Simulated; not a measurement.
# Se4Li4Co4, a composed functional +U: a self-consistent calculation at fixed positions

Program: an electronic-structure code (development build), plane waves with its own PAW datasets. The cell is a known structure type with other elements put in, at an estimated volume. It was generated, and needn't be a real material.

## Input

Lengths are in Å, energies in eV and positions fractional. Keys for the starting density, mixing and convergence are left out.

```yaml
crystal:
  lattice:
    - [3.77975791, 3.77975791, 0.0]
    - [3.77975791, -3.77975791, 0.0]
    - [0.0, 0.0, 6.28730408]
  atoms:
    - { symbol: Se, position: [0.25, 0.0, 0.723], spin: 0.0 }
    - { symbol: Se, position: [0.75, 0.5, 0.723], spin: 0.0 }
    - { symbol: Se, position: [0.25, 0.5, 0.277], spin: 0.0 }
    - { symbol: Se, position: [0.75, 0.0, 0.277], spin: 0.0 }
    - { symbol: Li, position: [0.25, 0.0, 0.151], spin: 0.0 }
    - { symbol: Li, position: [0.75, 0.5, 0.151], spin: 0.0 }
    - { symbol: Li, position: [0.25, 0.5, 0.849], spin: 0.0 }
    - { symbol: Li, position: [0.75, 0.0, 0.849], spin: 0.0 }
    - { symbol: Co, position: [0.0, 0.75, 0.5], spin: 3.0 }
    - { symbol: Co, position: [0.5, 0.25, 0.5], spin: 3.0 }
    - { symbol: Co, position: [0.0, 0.25, 0.5], spin: 3.0 }
    - { symbol: Co, position: [0.5, 0.75, 0.5], spin: 3.0 }
kpoints:
  mp_grid: { grid: [4, 4, 3], shift: [0.0, 0.0, 0.5] }
magnetization:
  spin_polarized: true
scf:
  occupations: { method: gaussian, width: 0.171 }
hamiltonian:
  pseudopotentials: { kind: paw }
  xc:
    exchange: { pbe: { weight: 1.0, kappa: 0.852, mu: 0.2594 } }
    correlation: { pbe: 1.0 }
  hubbard:
    projectors: all-electron-ortho-atomic
    sites: [{ species: Co, l: d, u_eff: 2.4 }]
basis:
  ecutwfc: 420
```

## Result

- Free energy: -43349.4170 eV per cell, -3612.4514 eV per atom (its zero depends on the PAW datasets)
- Energy extrapolated to zero smearing: -43349.4120 eV per cell
- Valence electrons: 144
- k-points at the start of the run: 26 (the crystal's symmetry wasn't imposed)
- Spin: collinear
- Total spin moment of the cell: about 7.9 μB

Electrons near each atom are the smooth valence density's integral over a sphere (radii in Å: Se 1.40, Li 1.40, Co 1.39). The spheres may overlap, only waves up to 11 Å⁻¹ are summed, and the values aren't ionic charges. The spin moments are the program's own, from other spheres that don't overlap.

| Atom | Electrons | Spin moment, μB |
|---|---|---|
| Se 1 | 15.41 | 0.09 |
| Se 2 | 15.41 | 0.09 |
| Se 3 | 15.41 | 0.09 |
| Se 4 | 15.41 | 0.09 |
| Li 5 | 2.68 | 0.01 |
| Li 6 | 2.68 | 0.01 |
| Li 7 | 2.68 | 0.01 |
| Li 8 | 2.68 | 0.01 |
| Co 9 | 16.99 | 1.76 |
| Co 10 | 16.99 | 1.76 |
| Co 11 | 16.99 | 1.76 |
| Co 12 | 16.99 | 1.76 |

Long-wave Fourier components of the smooth valence density, as its integral over the cell times exp(-iG·r), in electrons:

| h k l | d, Å | Re | Im |
|---|---|---|---|
| 0 0 1 | 6.287 | -66.8 | 0.00 |
| 1 1 1 | 3.239 | 38.9 | 0.00 |
| 1 1 -1 | 3.239 | -38.9 | 0.00 |
| 1 -1 1 | 3.239 | 38.8 | 0.06 |
| 1 -1 -1 | 3.239 | -38.8 | -0.06 |
| 0 0 2 | 3.144 | 6.75 | 0.00 |
| 0 2 0 | 2.673 | -0.17 | 0.13 |
| 2 0 0 | 2.673 | 0.17 | 0.13 |
| 0 2 1 | 2.460 | 42.6 | -0.07 |
| 0 2 -1 | 2.460 | 42.6 | -0.07 |
| 2 0 1 | 2.460 | -42.6 | -0.07 |
| 2 0 -1 | 2.460 | -42.6 | -0.07 |
| 1 1 2 | 2.417 | -18.3 | 0.00 |
| 1 1 -2 | 2.417 | 18.3 | 0.00 |

This state isn't known to be the ground state.
